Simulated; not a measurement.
# H8Cl2N4Zn, PBE: a self-consistent calculation at fixed positions

Program: an electronic-structure code (development build), plane waves with its own PAW datasets. The cell is strained, with displaced atoms. It was generated, and needn't be a real material.

## Input

Lengths are in Å, energies in eV and positions fractional. Keys for the starting density, mixing and convergence are left out.

```yaml
crystal:
  lattice:
    - [4.510164, 4.100692, 0.0123]
    - [4.4087, -3.98552, 0.000833]
    - [1.091217, 0.008405, -3.978078]
  atoms:
    - { symbol: H, position: [0.326232, 0.973325, 0.473482] }
    - { symbol: H, position: [0.011493, 0.674919, 0.507985] }
    - { symbol: H, position: [0.657151, 0.999955, 0.529042] }
    - { symbol: H, position: [0.996458, 0.300479, 0.479634] }
    - { symbol: Cl, position: [0.276222, 0.279068, 0.04047] }
    - { symbol: Cl, position: [0.713348, 0.706476, 0.989725] }
    - { symbol: "N", position: [0.216784, 0.832281, 0.65488] }
    - { symbol: "N", position: [0.153863, 0.760688, 0.389259] }
    - { symbol: "N", position: [0.765223, 0.1209, 0.368987] }
    - { symbol: "N", position: [0.83916, 0.245704, 0.615209] }
    - { symbol: H, position: [0.372784, 0.73759, 0.657062] }
    - { symbol: H, position: [0.268508, 0.649205, 0.30955] }
    - { symbol: H, position: [0.625294, 0.269366, 0.323277] }
    - { symbol: H, position: [0.72653, 0.35192, 0.674799] }
    - { symbol: Zn, position: [0.995897, 0.979367, 0.01565] }
kpoints:
  mp_grid: { grid: [3, 3, 5], shift: [0.5, 0.5, 0.5] }
magnetization:
  spin_polarized: false
scf:
  occupations: { method: fermi_dirac }
  lower_state_search: "off"
hamiltonian:
  pseudopotentials: { kind: paw }
  xc: pbe
basis:
  ecutwfc: 420
```

## Result

- Free energy: -7143.8340 eV per cell, -476.2556 eV per atom (its zero depends on the PAW datasets)
- Energy extrapolated to zero smearing: -7143.8340 eV per cell
- Valence electrons: 54
- k-points at the start of the run: 23
- Spin: not polarised

Electrons near each atom are the smooth valence density's integral over a sphere (radii in Å: H 0.66, Cl 1.28, N 1.02, Zn 1.40). The spheres may overlap, only waves up to 11 Å⁻¹ are summed, and the values aren't ionic charges.

| Atom | Electrons |
|---|---|
| H 1 | 0.74 |
| H 2 | 0.94 |
| H 3 | 0.89 |
| H 4 | 0.89 |
| Cl 5 | 6.21 |
| Cl 6 | 6.23 |
| N 7 | 5.47 |
| N 8 | 5.69 |
| N 9 | 5.22 |
| N 10 | 5.45 |
| H 11 | 0.90 |
| H 12 | 1.06 |
| H 13 | 0.72 |
| H 14 | 1.17 |
| Zn 15 | 11.42 |

Long-wave Fourier components of the smooth valence density, as its integral over the cell times exp(-iG·r), in electrons:

| h k l | d, Å | Re | Im |
|---|---|---|---|
| 1 0 0 | 5.967 | 14.2 | 0.31 |
| 0 1 0 | 5.818 | 13.7 | 2.09 |
| 1 1 0 | 4.301 | 15.7 | 2.14 |
| 1 -1 0 | 4.042 | 4.02 | -0.84 |
| 0 0 1 | 3.980 | 4.27 | -1.50 |
| 1 0 1 | 3.627 | 3.21 | -0.64 |
| 0 1 1 | 3.601 | 2.45 | -0.27 |
| 1 1 1 | 3.401 | -0.33 | 0.63 |
| 1 0 -1 | 3.065 | 3.57 | 0.41 |
| 0 1 -1 | 3.040 | 4.47 | 2.08 |
| 2 0 0 | 2.983 | -7.77 | -0.95 |
| 0 2 0 | 2.909 | -7.21 | 1.47 |
| 1 -1 -1 | 2.840 | 21.8 | 0.81 |
| 1 -1 1 | 2.832 | 23.6 | -3.34 |

This state isn't known to be the ground state.
